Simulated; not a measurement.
# Na6Pb2C4, a composed functional: a self-consistent calculation at fixed positions

Program: an electronic-structure code (development build), plane waves with its own PAW datasets. The cell is a known structure type with other elements put in, at an estimated volume, with no exact symmetry. It was generated, and needn't be a real material.

## Input

Lengths are in Å, energies in eV and positions fractional. Keys for the starting density, mixing and convergence are left out.

```yaml
crystal:
  lattice:
    - [1.73658773, 3.08742169, -0.05258542]
    - [-1.7055249, 3.06948837, 0.01729388]
    - [-0.43274717, -0.12617968, 21.6489656]
  atoms:
    - { symbol: Na, position: [0.326656, 0.309412, 0.11992] }
    - { symbol: Na, position: [0.644209, 0.656112, 0.628848] }
    - { symbol: Na, position: [0.350771, 0.311465, 0.360058] }
    - { symbol: Na, position: [0.670927, 0.663253, 0.859802] }
    - { symbol: Na, position: [0.98357, 0.006005, 0.493506] }
    - { symbol: Na, position: [0.032635, 0.933463, 0.000328] }
    - { symbol: Pb, position: [0.061247, 0.037349, 0.756089] }
    - { symbol: Pb, position: [0.870667, 0.070611, 0.245274] }
    - { symbol: C, position: [0.697048, 0.561883, 0.075885] }
    - { symbol: C, position: [0.272046, 0.330124, 0.564058] }
    - { symbol: C, position: [0.616403, 0.731583, 0.431666] }
    - { symbol: C, position: [0.387709, 0.221679, 0.923419] }
kpoints:
  mp_grid: { grid: [6, 6, 1], shift: [0.5, 0.0, 0.0] }
magnetization:
  spin_polarized: false
scf:
  occupations: { method: fermi_dirac }
  lower_state_search: "off"
hamiltonian:
  pseudopotentials: { kind: paw }
  xc: { exchange: rpw86, correlation: lda }
basis:
  ecutwfc: 420
```

## Result

- Free energy: -34237.9408 eV per cell, -2853.1617 eV per atom (its zero depends on the PAW datasets)
- Energy extrapolated to zero smearing: -34237.7598 eV per cell
- Valence electrons: 98
- k-points at the start of the run: 18
- Spin: not polarised

Electrons near each atom are the smooth valence density's integral over a sphere (radii in Å: Na 1.40, Pb 1.40, C 1.06). The spheres may overlap, only waves up to 11 Å⁻¹ are summed, and the values aren't ionic charges.

| Atom | Electrons |
|---|---|
| Na 1 | 8.69 |
| Na 2 | 8.42 |
| Na 3 | 8.44 |
| Na 4 | 8.56 |
| Na 5 | 8.54 |
| Na 6 | 8.41 |
| Pb 7 | 12.07 |
| Pb 8 | 12.04 |
| C 9 | 3.32 |
| C 10 | 3.23 |
| C 11 | 3.24 |
| C 12 | 3.23 |

Long-wave Fourier components of the smooth valence density, as its integral over the cell times exp(-iG·r), in electrons:

| h k l | d, Å | Re | Im |
|---|---|---|---|
| 0 0 1 | 21.635 | 1.07 | -0.10 |
| 0 0 2 | 10.817 | -2.34 | 0.77 |
| 0 0 3 | 7.212 | -2.87 | -2.17 |
| 0 0 4 | 5.409 | 4.50 | -5.35 |
| 0 0 5 | 4.327 | 0.55 | -3.07 |
| 0 0 6 | 3.606 | -5.80 | 3.72 |
| 0 0 7 | 3.091 | -5.25 | 0.37 |
| 1 1 0 | 3.078 | 7.93 | -2.69 |
| 1 1 -1 | 3.052 | -21.1 | 1.87 |
| 1 1 1 | 3.043 | 20.8 | 0.73 |
| 1 0 0 | 3.016 | 6.34 | 1.76 |
| 1 0 -1 | 3.004 | 5.94 | -2.76 |
| 0 1 0 | 2.990 | 11.5 | -4.76 |
| 0 1 1 | 2.974 | -15.8 | -0.10 |

This state isn't known to be the ground state.
